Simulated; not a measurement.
# AsCd, revPBE: a self-consistent calculation at fixed positions

Program: an electronic-structure code (development build), plane waves with its own PAW datasets. The cell is a known structure type with other elements put in, then strained and with its atoms displaced. It was generated, and needn't be a real material.

## Input

Lengths are in Å, energies in eV and positions fractional. Keys for the starting density, mixing and convergence are left out.

```yaml
crystal:
  lattice:
    - [-0.053435, 2.640948, 2.842172]
    - [2.70522, -0.024132, 2.812869]
    - [2.726602, 2.633026, -0.045513]
  atoms:
    - { symbol: As, position: [0.564065, 0.457476, 0.471924] }
    - { symbol: Cd, position: [0.047414, 0.976812, 0.992805] }
kpoints:
  mp_grid: { grid: [6, 6, 6], shift: [0.5, 0.5, 0.5] }
magnetization:
  spin_polarized: false
scf:
  occupations: { method: fermi_dirac }
  lower_state_search: "off"
hamiltonian:
  pseudopotentials: { kind: paw }
  xc: revpbe
basis:
  ecutwfc: 420
```

## Result

- Free energy: -13120.1862 eV per cell, -6560.0931 eV per atom (its zero depends on the PAW datasets)
- Energy extrapolated to zero smearing: -13120.1696 eV per cell
- Valence electrons: 35
- k-points at the start of the run: 108
- Spin: not polarised

Electrons near each atom are the smooth valence density's integral over a sphere (radii in Å: As 1.40, Cd 1.40). The spheres may overlap, only waves up to 11 Å⁻¹ are summed, and the values aren't ionic charges.

| Atom | Electrons |
|---|---|
| As 1 | 14.04 |
| Cd 2 | 18.83 |

Long-wave Fourier components of the smooth valence density, as its integral over the cell times exp(-iG·r), in electrons:

| h k l | d, Å | Re | Im |
|---|---|---|---|
| 1 0 0 | 3.202 | 3.76 | -0.01 |
| 0 0 1 | 3.188 | 3.68 | -1.21 |
| 0 1 0 | 3.160 | 3.74 | -0.73 |
| 1 1 1 | 3.122 | 3.39 | -1.90 |
| 1 1 0 | 2.849 | 22.4 | -3.27 |
| 0 1 1 | 2.742 | 20.9 | 6.41 |
| 1 0 1 | 2.649 | 20.8 | -5.11 |
| 1 0 -1 | 2.003 | 14.7 | -7.01 |
| 1 2 1 | 1.950 | 15.6 | 2.46 |
| 0 1 -1 | 1.946 | 15.8 | 1.52 |
| 2 1 1 | 1.934 | 14.6 | -5.92 |
| 1 -1 0 | 1.917 | 13.2 | -7.96 |
| 1 1 2 | 1.894 | 15.2 | 0.92 |
| 1 1 -1 | 1.714 | 1.58 | 0.39 |

This state isn't known to be the ground state.
